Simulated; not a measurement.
# LuB2Ru3, a composed functional: a self-consistent calculation at fixed positions

Program: an electronic-structure code (development build), plane waves with its own PAW datasets. The cell is a known structure type with other elements put in, at an estimated volume. It was generated, and needn't be a real material.

## Input

Lengths are in Å, energies in eV and positions fractional. Keys for the starting density, mixing and convergence are left out.

```yaml
crystal:
  lattice:
    - [5.18687865, 0.0, 0.0]
    - [-2.59343933, 4.49196819, 0.0]
    - [0.0, 0.0, 3.17446534]
  atoms:
    - { symbol: Lu, position: [0.0, 0.0, 0.0] }
    - { symbol: B, position: [0.3333, 0.6667, 0.0] }
    - { symbol: B, position: [0.6666, 0.3333, 0.0] }
    - { symbol: Ru, position: [0.5, 0.0, 0.5] }
    - { symbol: Ru, position: [0.5, 0.5, 0.5] }
    - { symbol: Ru, position: [0.0, 0.5, 0.5] }
kpoints:
  mp_grid: { grid: [4, 4, 6], shift: [0.0, 0.0, 0.0] }
magnetization:
  spin_polarized: false
scf:
  occupations: { method: fermi_dirac, width: 0.0301 }
  lower_state_search: "off"
hamiltonian:
  pseudopotentials: { kind: paw }
  xc:
    exchange: { pbe: { weight: 1.0, kappa: 0.9, mu: 0.2569 } }
    correlation: lyp
basis:
  ecutwfc: 420
```

## Result

- Free energy: -32802.8257 eV per cell, -5467.1376 eV per atom (its zero depends on the PAW datasets)
- Energy extrapolated to zero smearing: -32802.8172 eV per cell
- Valence electrons: 79
- k-points at the start of the run: 28
- Spin: not polarised

Electrons near each atom are the smooth valence density's integral over a sphere (radii in Å: Lu 1.40, B 1.15, Ru 1.40). The spheres may overlap, only waves up to 11 Å⁻¹ are summed, and the values aren't ionic charges.

| Atom | Electrons |
|---|---|
| Lu 1 | 23.03 |
| B 2 | 3.26 |
| B 3 | 3.26 |
| Ru 4 | 15.75 |
| Ru 5 | 15.75 |
| Ru 6 | 15.75 |

Long-wave Fourier components of the smooth valence density, as its integral over the cell times exp(-iG·r), in electrons:

| h k l | d, Å | Re | Im |
|---|---|---|---|
| 1 0 0 | 4.492 | 5.91 | 0.00 |
| 1 -1 0 | 4.492 | 5.91 | 0.00 |
| 0 1 0 | 4.492 | 5.91 | 0.00 |
| 0 0 1 | 3.175 | -9.71 | 0.00 |
| 2 -1 0 | 2.593 | 9.34 | 0.00 |
| 1 1 0 | 2.593 | 9.34 | 0.00 |
| 1 -2 0 | 2.593 | 9.34 | 0.00 |
| 1 0 1 | 2.592 | 22.9 | 0.00 |
| 1 0 -1 | 2.592 | 22.9 | 0.00 |
| 1 -1 1 | 2.592 | 22.9 | 0.00 |
| 1 -1 -1 | 2.592 | 22.9 | 0.00 |
| 0 1 1 | 2.592 | 22.9 | 0.00 |
| 0 1 -1 | 2.592 | 22.9 | 0.00 |
| 2 0 0 | 2.246 | 33.9 | 0.00 |

This state isn't known to be the ground state.
